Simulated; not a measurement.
# NiV2Se4, PBE: a self-consistent calculation at fixed positions

Program: an electronic-structure code (development build), plane waves with its own PAW datasets. The cell is strained, with displaced atoms. It was generated, and needn't be a real material.

## Input

Lengths are in Å, energies in eV and positions fractional. Keys for the starting density, mixing and convergence are left out.

```yaml
crystal:
  lattice:
    - [-0.001112, 3.450299, 0.002169]
    - [3.08186, -1.726143, -0.008433]
    - [0.330982, -0.007384, -11.581839]
  atoms:
    - { symbol: Ni, position: [0.012689, 0.966517, 0.984254] }
    - { symbol: V, position: [0.905251, 0.835661, 0.732886] }
    - { symbol: V, position: [0.050557, 0.069524, 0.255137] }
    - { symbol: Se, position: [0.332686, 0.648811, 0.612657] }
    - { symbol: Se, position: [0.66268, 0.345814, 0.381186] }
    - { symbol: Se, position: [0.314357, 0.693714, 0.127274] }
    - { symbol: Se, position: [0.658822, 0.273257, 0.906534] }
kpoints:
  mp_grid: { grid: [6, 6, 2], shift: [0.5, 0.5, 0.0] }
magnetization:
  spin_polarized: false
scf:
  occupations: { method: fermi_dirac }
  lower_state_search: "off"
hamiltonian:
  pseudopotentials: { kind: paw }
  xc: pbe
basis:
  ecutwfc: 420
```

## Result

- Free energy: -33542.9456 eV per cell, -4791.8494 eV per atom (its zero depends on the PAW datasets)
- Energy extrapolated to zero smearing: -33542.8230 eV per cell
- Valence electrons: 108
- k-points at the start of the run: 36
- Spin: not polarised

Electrons near each atom are the smooth valence density's integral over a sphere (radii in Å: Ni 1.38, V 1.40, Se 1.40). The spheres may overlap, only waves up to 11 Å⁻¹ are summed, and the values aren't ionic charges.

| Atom | Electrons |
|---|---|
| Ni 1 | 18.27 |
| V 2 | 12.22 |
| V 3 | 12.35 |
| Se 4 | 15.18 |
| Se 5 | 15.10 |
| Se 6 | 15.28 |
| Se 7 | 15.51 |

Long-wave Fourier components of the smooth valence density, as its integral over the cell times exp(-iG·r), in electrons:

| h k l | d, Å | Re | Im |
|---|---|---|---|
| 0 0 1 | 11.581 | 16.3 | -1.31 |
| 0 0 2 | 5.790 | 2.31 | 0.62 |
| 0 0 3 | 3.860 | 21.2 | 9.52 |
| 0 1 0 | 3.080 | 7.19 | 5.78 |
| 1 -1 0 | 3.011 | 3.95 | -6.14 |
| 1 0 0 | 3.009 | 7.12 | -0.07 |
| 0 1 1 | 2.999 | 8.50 | 0.04 |
| 0 1 -1 | 2.954 | 27.3 | 0.44 |
| 1 -1 -1 | 2.926 | 5.17 | -6.29 |
| 1 0 1 | 2.923 | 5.89 | -0.11 |
| 1 0 -1 | 2.903 | 19.5 | -0.96 |
| 1 -1 1 | 2.903 | 7.07 | -2.68 |
| 0 0 4 | 2.895 | -11.0 | 14.2 |
| 0 1 2 | 2.755 | 36.5 | 0.35 |

This state isn't known to be the ground state.
